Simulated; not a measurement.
# Pb2Ti2O6, r2SCAN +U: a self-consistent calculation at fixed positions

Program: an electronic-structure code (development build), plane waves with its own PAW datasets. The cell matches entry 9011193 of the Crystallography Open Database, at 1.003 times its volume per atom.

## Input

Lengths are in Å, energies in eV and positions fractional. Keys for the starting density, mixing and convergence are left out.

```yaml
crystal:
  lattice:
    - [3.97356243, 0.0, 0.0]
    - [0.0, 3.97356243, 0.0]
    - [0.0, 0.0, 7.94712486]
  atoms:
    - { symbol: Pb, position: [0.0, 0.0, 0.0] }
    - { symbol: Pb, position: [0.0, 0.0, 0.5] }
    - { symbol: Ti, position: [0.5, 0.5, 0.25] }
    - { symbol: Ti, position: [0.5, 0.5, 0.75] }
    - { symbol: O, position: [0.5, 0.5, 0.0] }
    - { symbol: O, position: [0.5, 0.5, 0.5] }
    - { symbol: O, position: [0.5, 0.0, 0.25] }
    - { symbol: O, position: [0.5, 0.0, 0.75] }
    - { symbol: O, position: [0.0, 0.5, 0.25] }
    - { symbol: O, position: [0.0, 0.5, 0.75] }
kpoints:
  mp_grid: { grid: [5, 5, 3], shift: [0.0, 0.0, 0.5] }
magnetization:
  spin_polarized: false
scf:
  occupations: { method: gaussian, width: 0.0546 }
hamiltonian:
  pseudopotentials: { kind: paw }
  xc: r2scan
  hubbard:
    projectors: all-electron-ortho-atomic
    sites: [{ species: Ti, l: d, u_eff: 1.12 }]
basis:
  ecutwfc: 500
```

## Result

- Free energy: -32269.5772 eV per cell, -3226.9577 eV per atom (its zero depends on the PAW datasets)
- Energy extrapolated to zero smearing: -32269.5772 eV per cell
- Valence electrons: 88
- k-points at the start of the run: 12
- Spin: not polarised

Electrons near each atom are the smooth valence density's integral over a sphere (radii in Å: Pb 1.40, Ti 1.40, O 0.95). The spheres may overlap, only waves up to 11 Å⁻¹ are summed, and the values aren't ionic charges.

| Atom | Electrons |
|---|---|
| Pb 1 | 11.75 |
| Pb 2 | 11.75 |
| Ti 3 | 11.67 |
| Ti 4 | 11.67 |
| O 5 | 5.72 |
| O 6 | 5.72 |
| O 7 | 5.72 |
| O 8 | 5.72 |
| O 9 | 5.72 |
| O 10 | 5.72 |

Eigenvalues of the Hubbard occupation matrices (for one spin):

- Ti 3 3d: 0.17 0.17 0.17 0.29 0.29
- Ti 4 3d: 0.17 0.17 0.17 0.29 0.29

Long-wave Fourier components of the smooth valence density, as its integral over the cell times exp(-iG·r), in electrons:

| h k l | d, Å | Re | Im |
|---|---|---|---|
| 0 0 2 | 3.974 | -8.66 | 0.00 |
| 0 1 0 | 3.974 | -8.66 | 0.00 |
| 1 0 0 | 3.974 | -8.66 | 0.00 |
| 0 1 2 | 2.810 | 18.7 | 0.00 |
| 0 1 -2 | 2.810 | 18.7 | 0.00 |
| 1 0 2 | 2.810 | 18.7 | 0.00 |
| 1 0 -2 | 2.810 | 18.7 | 0.00 |
| 1 1 0 | 2.810 | 18.7 | 0.00 |
| 1 -1 0 | 2.810 | 18.7 | 0.00 |
| 1 1 2 | 2.294 | 21.3 | 0.00 |
| 1 1 -2 | 2.294 | 21.3 | 0.00 |
| 1 -1 2 | 2.294 | 21.3 | 0.00 |
| 1 -1 -2 | 2.294 | 21.3 | 0.00 |
| 0 0 4 | 1.987 | 36.0 | 0.00 |

This state isn't known to be the ground state.
